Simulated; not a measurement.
# Ru2LiO6Ag3, PBE: a self-consistent calculation at fixed positions

Program: an electronic-structure code (development build), plane waves with its own PAW datasets. The cell is strained, with displaced atoms. It was generated, and needn't be a real material.

## Input

Lengths are in Å, energies in eV and positions fractional. Keys for the starting density, mixing and convergence are left out.

```yaml
crystal:
  lattice:
    - [2.587915, 4.531458, -0.015152]
    - [2.571884, -4.522187, 0.093178]
    - [1.651714, 0.078462, -6.494454]
  atoms:
    - { symbol: Ru, position: [0.332318, 0.700641, 0.981715] }
    - { symbol: Ru, position: [0.646447, 0.3246, 0.048951] }
    - { symbol: Li, position: [0.976217, 0.945928, 0.997019] }
    - { symbol: O, position: [0.335171, 0.360321, 0.857103] }
    - { symbol: O, position: [0.610111, 0.59258, 0.171939] }
    - { symbol: O, position: [0.726429, 0.088787, 0.819629] }
    - { symbol: O, position: [0.965555, 0.270175, 0.130302] }
    - { symbol: O, position: [0.238917, 0.892886, 0.144163] }
    - { symbol: O, position: [0.046659, 0.698358, 0.804783] }
    - { symbol: Ag, position: [0.840711, 0.218566, 0.555454] }
    - { symbol: Ag, position: [0.19737, 0.826757, 0.50393] }
    - { symbol: Ag, position: [0.518623, 0.515623, 0.493762] }
kpoints:
  mp_grid: { grid: [4, 4, 3], shift: [0.0, 0.5, 0.0] }
magnetization:
  spin_polarized: false
scf:
  occupations: { method: fermi_dirac }
  lower_state_search: "off"
hamiltonian:
  pseudopotentials: { kind: paw }
  xc: pbe
basis:
  ecutwfc: 420
```

## Result

- Free energy: -38127.7574 eV per cell, -3177.3131 eV per atom (its zero depends on the PAW datasets)
- Energy extrapolated to zero smearing: -38127.5953 eV per cell
- Valence electrons: 128
- k-points at the start of the run: 24
- Spin: not polarised

Electrons near each atom are the smooth valence density's integral over a sphere (radii in Å: Ru 1.40, Li 1.40, O 0.95, Ag 1.40). The spheres may overlap, only waves up to 11 Å⁻¹ are summed, and the values aren't ionic charges.

| Atom | Electrons |
|---|---|
| Ru 1 | 15.88 |
| Ru 2 | 15.62 |
| Li 3 | 3.98 |
| O 4 | 5.55 |
| O 5 | 5.76 |
| O 6 | 5.79 |
| O 7 | 5.59 |
| O 8 | 5.79 |
| O 9 | 5.63 |
| Ag 10 | 18.56 |
| Ag 11 | 18.14 |
| Ag 12 | 18.00 |

Long-wave Fourier components of the smooth valence density, as the integral over the cell of the density times exp(-iG·r), in electrons:

| h k l | d, Å | Re | Im |
|---|---|---|---|
| 0 0 1 | 6.517 | -2.75 | 4.41 |
| 1 -1 0 | 4.526 | -18.6 | -2.69 |
| 0 1 0 | 4.394 | -13.8 | 0.58 |
| 1 0 0 | 4.386 | -10.1 | -1.97 |
| 1 0 1 | 4.064 | -6.30 | 4.09 |
| 0 1 1 | 4.017 | 0.46 | 2.60 |
| 1 -1 1 | 3.759 | -12.3 | -5.69 |
| 1 -1 -1 | 3.677 | 2.95 | 6.95 |
| 0 1 -1 | 3.357 | -4.03 | -4.71 |
| 1 0 -1 | 3.324 | -5.40 | -7.80 |
| 0 0 2 | 3.259 | 45.3 | -13.5 |
| 1 0 2 | 2.933 | 1.07 | -10.3 |
| 0 1 2 | 2.896 | -19.8 | 1.28 |
| 1 -1 2 | 2.675 | -10.5 | 6.48 |

This state isn't known to be the ground state.
